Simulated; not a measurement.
# BiAs2S6K2, LDA with spin-orbit coupling: a self-consistent calculation at fixed positions

Program: an electronic-structure code (development build), plane waves with its own PAW datasets. The cell is a known structure type with other elements put in, at an estimated volume. It was generated, and needn't be a real material.

## Input

Lengths are in Å, energies in eV and positions fractional. Keys for the starting density, mixing and convergence are left out.

```yaml
crystal:
  lattice:
    - [3.381016, 5.856088, 0.0]
    - [-3.381016, 5.856088, 0.0]
    - [0.0, 0.0, 7.252296]
  atoms:
    - { symbol: Bi, position: [0.0, 0.0, 0.0] }
    - { symbol: As, position: [0.3333, 0.3334, 0.0665] }
    - { symbol: As, position: [0.6667, 0.6666, 0.9335] }
    - { symbol: S, position: [0.1163, 0.2205, 0.2262] }
    - { symbol: S, position: [0.6632, 0.1163, 0.2262] }
    - { symbol: S, position: [0.2205, 0.6632, 0.2262] }
    - { symbol: S, position: [0.8837, 0.7795, 0.7738] }
    - { symbol: S, position: [0.3368, 0.8837, 0.7738] }
    - { symbol: S, position: [0.7795, 0.3368, 0.7738] }
    - { symbol: K, position: [0.3333, 0.3334, 0.6033] }
    - { symbol: K, position: [0.6667, 0.6666, 0.3967] }
kpoints:
  mp_grid: { grid: [3, 3, 3], shift: [0.0, 0.0, 0.0] }
magnetization:
  noncollinear: true
  spin_orbit: true
scf:
  occupations: { method: gaussian, width: 0.1728 }
hamiltonian:
  pseudopotentials: { kind: paw_fr }
  xc: lda
basis:
  ecutwfc: 420
```

## Result

- Free energy: -29888.0419 eV per cell, -2717.0947 eV per atom (its zero depends on the PAW datasets)
- Energy extrapolated to zero smearing: -29888.0031 eV per cell
- Valence electrons: 99
- k-points at the start of the run: 14
- Spin: spinor wavefunctions, with every site's spin moment under 0.01 μB

Electrons near each atom are the smooth valence density's integral over a sphere (radii in Å: Bi 1.40, As 1.40, S 1.32, K 1.40). The spheres may overlap, only waves up to 11 Å⁻¹ are summed, and the values aren't ionic charges.

| Atom | Electrons |
|---|---|
| Bi 1 | 12.95 |
| As 2 | 14.12 |
| As 3 | 14.12 |
| S 4 | 5.30 |
| S 5 | 5.30 |
| S 6 | 5.30 |
| S 7 | 5.30 |
| S 8 | 5.30 |
| S 9 | 5.30 |
| K 10 | 7.81 |
| K 11 | 7.81 |

Long-wave Fourier components of the smooth valence density, as its integral over the cell times exp(-iG·r), in electrons:

| h k l | d, Å | Re | Im |
|---|---|---|---|
| 0 0 1 | 7.252 | 30.4 | 0.00 |
| 0 1 0 | 5.856 | -4.36 | 0.00 |
| 1 0 0 | 5.856 | -4.33 | 0.00 |
| 1 1 0 | 5.856 | -4.33 | 0.00 |
| 0 1 1 | 4.556 | -2.63 | 0.00 |
| 0 1 -1 | 4.556 | 13.7 | 0.00 |
| 1 0 1 | 4.556 | -2.63 | 0.00 |
| 1 0 -1 | 4.556 | 13.7 | 0.00 |
| 1 1 1 | 4.556 | 13.7 | 0.00 |
| 1 1 -1 | 4.556 | -2.63 | 0.00 |
| 0 0 2 | 3.626 | 7.65 | 0.00 |
| 1 -1 0 | 3.381 | 34.2 | 0.00 |
| 1 2 0 | 3.381 | 34.2 | 0.00 |
| 2 1 0 | 3.381 | 34.2 | 0.00 |

This state isn't known to be the ground state.
